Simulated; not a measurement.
# Ti3Se6Ni, r2SCAN: a self-consistent calculation at fixed positions

Program: an electronic-structure code (development build), plane waves with its own PAW datasets. The cell is a known structure type with other elements put in, then strained and with its atoms displaced. It was generated, and needn't be a real material.

## Input

Lengths are in Å, energies in eV and positions fractional. Keys for the starting density, mixing and convergence are left out.

```yaml
crystal:
  lattice:
    - [6.067041, -0.000524, -0.024241]
    - [-3.033974, 5.245233, 0.003446]
    - [-3.057006, 1.738944, 5.819589]
  atoms:
    - { symbol: Ti, position: [0.405755, 0.676926, 0.993164] }
    - { symbol: Ti, position: [0.64677, 0.341587, 0.979502] }
    - { symbol: Se, position: [0.592845, 0.762316, 0.730619] }
    - { symbol: Se, position: [0.260924, 0.12331, 0.71381] }
    - { symbol: Se, position: [0.880261, 0.378931, 0.757466] }
    - { symbol: Se, position: [0.404986, 0.207067, 0.266761] }
    - { symbol: Se, position: [0.759479, 0.871525, 0.281431] }
    - { symbol: Se, position: [0.084046, 0.592476, 0.289089] }
    - { symbol: Ti, position: [0.967015, 0.031712, 0.957261] }
    - { symbol: Ni, position: [0.47065, 0.443779, 0.521516] }
kpoints:
  mp_grid: { grid: [4, 4, 3], shift: [0.0, 0.0, 0.0] }
magnetization:
  spin_polarized: false
scf:
  occupations: { method: tetrahedron }
  lower_state_search: "off"
hamiltonian:
  pseudopotentials: { kind: paw }
  xc: r2scan
basis:
  ecutwfc: 500
```

## Result

- Free energy: -46234.6069 eV per cell, -4623.4607 eV per atom (its zero depends on the PAW datasets)
- Valence electrons: 150
- k-points at the start of the run: 26
- Spin: not polarised

Electrons near each atom are the smooth valence density's integral over a sphere (radii in Å: Ti 1.40, Se 1.40, Ni 1.38). The spheres may overlap, only waves up to 11 Å⁻¹ are summed, and the values aren't ionic charges.

| Atom | Electrons |
|---|---|
| Ti 1 | 11.05 |
| Ti 2 | 11.12 |
| Se 3 | 15.46 |
| Se 4 | 15.66 |
| Se 5 | 15.53 |
| Se 6 | 15.16 |
| Se 7 | 15.17 |
| Se 8 | 15.03 |
| Ti 9 | 11.41 |
| Ni 10 | 18.33 |

Long-wave Fourier components of the smooth valence density, as its integral over the cell times exp(-iG·r), in electrons:

| h k l | d, Å | Re | Im |
|---|---|---|---|
| 0 0 1 | 5.810 | 1.73 | 6.88 |
| 1 -1 -1 | 5.036 | -7.57 | 3.36 |
| 0 1 0 | 5.027 | -12.5 | -8.15 |
| 1 0 0 | 5.016 | -21.2 | 3.69 |
| 1 0 -1 | 4.515 | 16.1 | 13.2 |
| 1 -1 0 | 4.488 | 22.5 | -1.51 |
| 0 1 1 | 4.487 | 22.8 | 0.50 |
| 1 -1 -2 | 3.362 | 16.8 | 11.3 |
| 0 1 -1 | 3.357 | 1.67 | 3.33 |
| 1 0 1 | 3.339 | 5.62 | 4.54 |
| 2 -1 -1 | 3.033 | 0.68 | -0.07 |
| 1 -2 -1 | 3.030 | 5.99 | -3.90 |
| 1 1 0 | 3.029 | -3.60 | 2.00 |
| 1 0 -2 | 2.916 | -8.30 | -13.7 |

This state isn't known to be the ground state.
